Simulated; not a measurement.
# Co2C2O6, PBE +U: a self-consistent calculation at fixed positions

Program: an electronic-structure code (development build), plane waves with its own PAW datasets. The cell matches entry 1548825 of the Crystallography Open Database, at 1.016 times its volume per atom.

## Input

Lengths are in Å, energies in eV and positions fractional. Keys for the starting density, mixing and convergence are left out.

```yaml
crystal:
  lattice:
    - [2.34311921, 1.35280479, 5.01381672]
    - [-2.34311921, 1.35280479, 5.01381672]
    - [0.0, -2.70559952, 5.01381672]
  atoms:
    - { symbol: Co, position: [0.0, 0.0, 0.0], spin: 3.0 }
    - { symbol: Co, position: [0.5, 0.5, 0.5], spin: -3.0 }
    - { symbol: C, position: [0.25, 0.25, 0.25], spin: 0.0 }
    - { symbol: C, position: [0.75, 0.75, 0.75], spin: 0.0 }
    - { symbol: O, position: [0.5266, 0.9734, 0.25], spin: 0.0 }
    - { symbol: O, position: [0.25, 0.5266, 0.9734], spin: 0.0 }
    - { symbol: O, position: [0.9734, 0.25, 0.5266], spin: 0.0 }
    - { symbol: O, position: [0.4734, 0.0266, 0.75], spin: 0.0 }
    - { symbol: O, position: [0.75, 0.4734, 0.0266], spin: 0.0 }
    - { symbol: O, position: [0.0266, 0.75, 0.4734], spin: 0.0 }
kpoints:
  mp_grid: { grid: [5, 5, 5], shift: [0.5, 0.5, 0.5] }
magnetization:
  spin_polarized: true
scf:
  occupations: { method: cold, width: 0.0211 }
hamiltonian:
  pseudopotentials: { kind: paw }
  xc: pbe
  hubbard:
    projectors: all-electron-ortho-atomic
    sites: [{ species: Co, l: d, u_eff: 1.27 }]
basis:
  ecutwfc: 420
```

## Result

- Free energy: -14154.4034 eV per cell, -1415.4403 eV per atom (its zero depends on the PAW datasets)
- Energy extrapolated to zero smearing: -14154.4034 eV per cell
- Valence electrons: 78
- k-points at the start of the run: 23
- Spin: collinear
- Total spin moment of the cell: about 0.0 μB

Electrons near each atom are the smooth valence density's integral over a sphere (radii in Å: Co 1.39, C 1.06, O 0.95). The spheres may overlap, only waves up to 11 Å⁻¹ are summed, and the values aren't ionic charges. The spin moments are the program's own, from other spheres that don't overlap.

| Atom | Electrons | Spin moment, μB |
|---|---|---|
| Co 1 | 16.32 | 2.54 |
| Co 2 | 16.32 | -2.54 |
| C 3 | 5.82 | 0.00 |
| C 4 | 5.82 | 0.00 |
| O 5 | 5.96 | 0.00 |
| O 6 | 5.96 | 0.00 |
| O 7 | 5.96 | 0.00 |
| O 8 | 5.96 | 0.00 |
| O 9 | 5.96 | 0.00 |
| O 10 | 5.96 | 0.00 |

Long-wave Fourier components of the smooth valence density, as its integral over the cell times exp(-iG·r), in electrons:

| h k l | d, Å | Re | Im |
|---|---|---|---|
| 0 1 1 | 3.572 | 15.6 | 0.00 |
| 1 0 1 | 3.572 | 15.6 | 0.00 |
| 1 1 0 | 3.572 | 15.6 | 0.00 |
| 1 1 2 | 2.758 | 33.0 | 0.00 |
| 1 2 1 | 2.758 | 33.0 | 0.00 |
| 2 1 1 | 2.758 | 33.0 | 0.00 |
| 2 2 2 | 2.507 | -3.98 | 0.00 |
| 0 1 -1 | 2.343 | 15.0 | 0.00 |
| 1 0 -1 | 2.343 | 15.0 | 0.00 |
| 1 -1 0 | 2.343 | 15.0 | 0.00 |
| 0 1 2 | 2.123 | -15.0 | 0.00 |
| 1 0 2 | 2.123 | 15.0 | 0.00 |
| 0 2 1 | 2.123 | 15.0 | 0.00 |
| 1 2 0 | 2.123 | -15.0 | 0.00 |

This state isn't known to be the ground state.
